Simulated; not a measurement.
# Te2OsSc6, PBE: a self-consistent calculation at fixed positions

Program: an electronic-structure code (development build), plane waves with its own PAW datasets. The cell is strained, with displaced atoms. It was generated, and needn't be a real material.

## Input

Lengths are in Å, energies in eV and positions fractional. Keys for the starting density, mixing and convergence are left out.

```yaml
crystal:
  lattice:
    - [7.465924, 0.027061, -0.111368]
    - [-3.709526, 6.666416, -0.047389]
    - [-0.056421, -0.060297, 3.83459]
  atoms:
    - { symbol: Te, position: [0.341303, 0.677516, 0.020226] }
    - { symbol: Te, position: [0.64244, 0.31725, 0.027515] }
    - { symbol: Os, position: [0.020849, 0.002263, 0.479236] }
    - { symbol: Sc, position: [0.60963, 0.014691, 0.517912] }
    - { symbol: Sc, position: [0.390289, 0.387953, 0.486802] }
    - { symbol: Sc, position: [0.996697, 0.623486, 0.495173] }
    - { symbol: Sc, position: [0.238537, 0.01044, 0.035773] }
    - { symbol: Sc, position: [0.756289, 0.756448, 0.014928] }
    - { symbol: Sc, position: [0.016702, 0.253071, 0.00529] }
kpoints:
  mp_grid: { grid: [3, 3, 5], shift: [0.0, 0.5, 0.0] }
magnetization:
  spin_polarized: false
scf:
  occupations: { method: fermi_dirac }
  lower_state_search: "off"
hamiltonian:
  pseudopotentials: { kind: paw }
  xc: pbe
basis:
  ecutwfc: 420
```

## Result

- Free energy: -38164.9733 eV per cell, -4240.5526 eV per atom (its zero depends on the PAW datasets)
- Energy extrapolated to zero smearing: -38164.8282 eV per cell
- Valence electrons: 114
- k-points at the start of the run: 23
- Spin: not polarised

Electrons near each atom are the smooth valence density's integral over a sphere (radii in Å: Te 1.40, Os 1.40, Sc 1.40). The spheres may overlap, only waves up to 11 Å⁻¹ are summed, and the values aren't ionic charges.

| Atom | Electrons |
|---|---|
| Te 1 | 14.30 |
| Te 2 | 14.34 |
| Os 3 | 15.07 |
| Sc 4 | 9.54 |
| Sc 5 | 9.62 |
| Sc 6 | 9.55 |
| Sc 7 | 10.04 |
| Sc 8 | 9.71 |
| Sc 9 | 9.69 |

Long-wave Fourier components of the smooth valence density, as its integral over the cell times exp(-iG·r), in electrons:

| h k l | d, Å | Re | Im |
|---|---|---|---|
| 0 1 0 | 6.677 | 7.54 | -1.43 |
| 1 0 0 | 6.533 | 3.11 | -3.52 |
| 1 -1 0 | 6.497 | 7.22 | -3.69 |
| 1 1 0 | 3.834 | 15.2 | 3.33 |
| 0 0 1 | 3.832 | 10.9 | -7.60 |
| 1 -2 0 | 3.812 | 15.5 | 0.91 |
| 2 -1 0 | 3.732 | 18.1 | -4.86 |
| 0 1 -1 | 3.369 | -8.14 | 0.12 |
| 1 0 -1 | 3.366 | -8.87 | 0.19 |
| 0 2 0 | 3.339 | -2.06 | -2.17 |
| 1 -1 -1 | 3.316 | -5.26 | 4.08 |
| 1 -1 1 | 3.285 | -10.1 | 0.41 |
| 0 1 1 | 3.280 | -8.54 | -0.42 |
| 2 0 0 | 3.267 | 5.59 | -4.83 |

This state isn't known to be the ground state.
